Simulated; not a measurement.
# CaMgC2O5, a composed functional: a self-consistent calculation at fixed positions

Program: an electronic-structure code (development build), plane waves with its own PAW datasets. The cell is a crystal's, with a point defect. It was generated, and needn't be a real material.

## Input

Lengths are in Å, energies in eV and positions fractional. Keys for the starting density, mixing and convergence are left out.

```yaml
crystal:
  lattice:
    - [2.412114, 4.171127, 0.015138]
    - [-2.413659, 4.172019, -0.007374]
    - [0.025635, -2.776047, 5.401443]
  atoms:
    - { symbol: Ca, position: [0.017464, 0.032858, 0.009473] }
    - { symbol: Mg, position: [0.465287, 0.529182, 0.476092] }
    - { symbol: C, position: [0.261184, 0.227984, 0.734732] }
    - { symbol: C, position: [0.764451, 0.760813, 0.277918] }
    - { symbol: O, position: [0.302952, 0.476267, 0.728499] }
    - { symbol: O, position: [0.955714, 0.287752, 0.72904] }
    - { symbol: O, position: [0.49343, 0.017326, 0.259486] }
    - { symbol: O, position: [0.748899, 0.510974, 0.264732] }
    - { symbol: O, position: [0.07095, 0.682969, 0.292744] }
kpoints:
  mp_grid: { grid: [3, 3, 2], shift: [0, 0, 0] }
magnetization:
  spin_polarized: false
scf:
  occupations: { method: fermi_dirac, width: 0.0784 }
hamiltonian:
  pseudopotentials: { kind: paw }
  xc: { preset: r2scan0, exx: 0.064 }
total_charge: 1
basis:
  ecutwfc: 500
```

## Result

The hybrid ran on the mesh above. Its free energy and density were then corrected to a 5×5×4 mesh, by adding the change that an r2SCAN run showed between the two meshes.

- Free energy: -7101.8601 eV per cell, -789.0956 eV per atom (its zero depends on the PAW datasets)
- Valence electrons: 57
- k-points at the start of the run: 10
- Spin: not polarised

Electrons near each atom are the smooth valence density's integral over a sphere (radii in Å: Ca 1.40, Mg 1.40, C 1.06, O 0.95). The spheres may overlap, only waves up to 11 Å⁻¹ are summed, and the values aren't ionic charges.

| Atom | Electrons |
|---|---|
| Ca 1 | 8.43 |
| Mg 2 | 9.65 |
| C 3 | 4.58 |
| C 4 | 6.20 |
| O 5 | 5.83 |
| O 6 | 5.81 |
| O 7 | 6.00 |
| O 8 | 6.13 |
| O 9 | 6.04 |

Long-wave Fourier components of the smooth valence density, as its integral over the cell times exp(-iG·r), in electrons:

| h k l | d, Å | Re | Im |
|---|---|---|---|
| 0 0 1 | 5.404 | -5.25 | -7.32 |
| 1 0 0 | 4.053 | 1.88 | -3.36 |
| 0 1 0 | 4.039 | -8.90 | -1.33 |
| 1 1 -1 | 4.038 | -1.21 | -8.19 |
| 0 1 -1 | 3.724 | 0.56 | -0.38 |
| 1 1 0 | 3.712 | 4.99 | -1.30 |
| 1 0 -1 | 3.699 | 2.00 | -2.76 |
| 1 0 1 | 2.922 | 19.7 | 4.99 |
| 1 1 -2 | 2.904 | 20.9 | -1.65 |
| 0 1 1 | 2.899 | 25.8 | -5.47 |
| 0 0 2 | 2.702 | -11.8 | 2.98 |
| 0 1 -2 | 2.570 | 8.62 | 3.91 |
| 1 1 1 | 2.562 | -0.85 | 1.07 |
| 1 0 -2 | 2.550 | -1.81 | 0.10 |

This state isn't known to be the ground state.
